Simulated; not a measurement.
# Sc2Au2Si2, r2SCAN: a self-consistent calculation at fixed positions

Program: an electronic-structure code (development build), plane waves with its own PAW datasets. The cell is a slab in vacuum. It was generated, and needn't be a real material.

## Input

Lengths are in Å, energies in eV and positions fractional. Keys for the starting density, mixing and convergence are left out.

```yaml
crystal:
  lattice:
    - [4.266765, 0.0, 0.0]
    - [0.051336, -6.923641, 0.0]
    - [0.0, 0.0, 19.68149736]
  atoms:
    - { symbol: Sc, position: [0.684375, 0.504203, 0.51765546] }
    - { symbol: Au, position: [0.24326, 0.216227, 0.56812229] }
    - { symbol: Au, position: [0.214616, 0.803178, 0.55921296] }
    - { symbol: Sc, position: [0.741611, 0.989432, 0.50067284] }
    - { symbol: Si, position: [0.16025, 0.324114, 0.43187771] }
    - { symbol: Si, position: [0.276879, 0.696755, 0.44705981] }
kpoints:
  mp_grid: { grid: [4, 3, 1], shift: [0.5, 0.0, 0.0] }
magnetization:
  spin_polarized: false
scf:
  occupations: { method: gaussian, width: 0.0744 }
  lower_state_search: "off"
hamiltonian:
  pseudopotentials: { kind: paw }
  xc: r2scan
efield:
  axis: 3
  dipole_correction: true
  amplitude: -0.288
basis:
  ecutwfc: 500
```

## Result

- Free energy: -31884.0232 eV per cell, -5314.0039 eV per atom (its zero depends on the PAW datasets)
- Energy extrapolated to zero smearing: -31884.0137 eV per cell
- Valence electrons: 68
- k-points at the start of the run: 6
- Spin: not polarised

Electrons near each atom are the smooth valence density's integral over a sphere (radii in Å: Sc 1.40, Au 1.40, Si 1.40). The spheres may overlap, only waves up to 11 Å⁻¹ are summed, and the values aren't ionic charges.

| Atom | Electrons |
|---|---|
| Sc 1 | 9.39 |
| Au 2 | 17.81 |
| Au 3 | 17.99 |
| Sc 4 | 9.33 |
| Si 5 | 2.89 |
| Si 6 | 3.28 |

Long-wave Fourier components of the smooth valence density, as its integral over the cell times exp(-iG·r), in electrons:

| h k l | d, Å | Re | Im |
|---|---|---|---|
| 0 0 1 | 19.681 | -63.3 | 13.0 |
| 0 0 2 | 9.841 | 50.5 | -23.4 |
| 0 1 0 | 6.924 | 6.83 | 0.53 |
| 0 0 3 | 6.561 | -33.2 | 29.3 |
| 0 1 1 | 6.531 | -5.43 | 2.51 |
| 0 1 -1 | 6.531 | -7.14 | -4.52 |
| 0 1 2 | 5.663 | 3.45 | -3.84 |
| 0 1 -2 | 5.663 | 6.10 | 8.23 |
| 0 0 4 | 4.920 | 15.7 | -30.0 |
| 0 1 3 | 4.762 | -1.50 | 3.40 |
| 0 1 -3 | 4.762 | -3.84 | -10.5 |
| 1 0 0 | 4.267 | 1.00 | -17.9 |
| 1 0 1 | 4.170 | 8.45 | 15.9 |
| 1 0 -1 | 4.170 | -9.75 | 14.4 |

This state isn't known to be the ground state.
